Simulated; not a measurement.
# Na6P8, PBE: a self-consistent calculation at fixed positions

Program: an electronic-structure code (development build), plane waves with its own PAW datasets. The cell is a known structure type with other elements put in, at an estimated volume. It was generated, and needn't be a real material.

## Input

Lengths are in Å, energies in eV and positions fractional. Keys for the starting density, mixing and convergence are left out.

```yaml
crystal:
  lattice:
    - [-4.055542, 4.055542, 4.055542]
    - [4.055542, -4.055542, 4.055542]
    - [4.055542, 4.055542, -4.055542]
  atoms:
    - { symbol: Na, position: [0.25, 0.625, 0.375] }
    - { symbol: Na, position: [0.375, 0.25, 0.625] }
    - { symbol: Na, position: [0.75, 0.875, 0.125] }
    - { symbol: Na, position: [0.125, 0.75, 0.875] }
    - { symbol: Na, position: [0.625, 0.375, 0.25] }
    - { symbol: Na, position: [0.875, 0.125, 0.75] }
    - { symbol: P, position: [0.166, 0.166, 0.166] }
    - { symbol: P, position: [0.834, 0.5, 0.0] }
    - { symbol: P, position: [0.5, 0.0, 0.334] }
    - { symbol: P, position: [0.0, 0.834, 0.5] }
    - { symbol: P, position: [0.334, 0.5, 0.0] }
    - { symbol: P, position: [0.666, 0.666, 0.666] }
    - { symbol: P, position: [0.0, 0.334, 0.5] }
    - { symbol: P, position: [0.5, 0.0, 0.834] }
kpoints:
  mp_grid: { grid: [3, 3, 3], shift: [0.5, 0.5, 0.5] }
magnetization:
  spin_polarized: false
scf:
  occupations: { method: fermi_dirac }
  lower_state_search: "off"
hamiltonian:
  pseudopotentials: { kind: paw }
  xc: pbe
basis:
  ecutwfc: 420
```

## Result

- Free energy: -14957.9977 eV per cell, -1068.4284 eV per atom (its zero depends on the PAW datasets)
- Energy extrapolated to zero smearing: -14957.8343 eV per cell
- Valence electrons: 94
- k-points at the start of the run: 4
- Spin: not polarised

Electrons near each atom are the smooth valence density's integral over a sphere (radii in Å: Na 1.40, P 1.39). The spheres may overlap, only waves up to 11 Å⁻¹ are summed, and the values aren't ionic charges.

| Atom | Electrons |
|---|---|
| Na 1 | 8.50 |
| Na 2 | 8.50 |
| Na 3 | 8.50 |
| Na 4 | 8.50 |
| Na 5 | 8.50 |
| Na 6 | 8.50 |
| P 7 | 4.07 |
| P 8 | 4.07 |
| P 9 | 4.07 |
| P 10 | 4.07 |
| P 11 | 4.07 |
| P 12 | 4.07 |
| P 13 | 4.07 |
| P 14 | 4.07 |

Long-wave Fourier components of the smooth valence density, as its integral over the cell times exp(-iG·r), in electrons:

| h k l | d, Å | Re | Im |
|---|---|---|---|
| 0 1 1 | 3.311 | 7.53 | 16.0 |
| 0 1 -2 | 3.311 | 7.53 | 16.0 |
| 1 0 1 | 3.311 | 7.53 | 16.0 |
| 1 0 -2 | 3.311 | -7.53 | -16.0 |
| 1 -2 0 | 3.311 | 7.53 | 16.0 |
| 1 -2 1 | 3.311 | -7.53 | -16.0 |
| 2 -1 0 | 3.311 | -7.53 | 16.0 |
| 2 -1 -1 | 3.311 | -7.53 | 16.0 |
| 0 2 -1 | 3.311 | -7.53 | 16.0 |
| 1 1 0 | 3.311 | 7.53 | 16.0 |
| 1 1 -2 | 3.311 | -7.53 | -16.0 |
| 2 0 -1 | 3.311 | 7.53 | -16.0 |
| 0 0 2 | 2.868 | -9.83 | 0.00 |
| 0 2 0 | 2.868 | -9.83 | 0.00 |

This state isn't known to be the ground state.
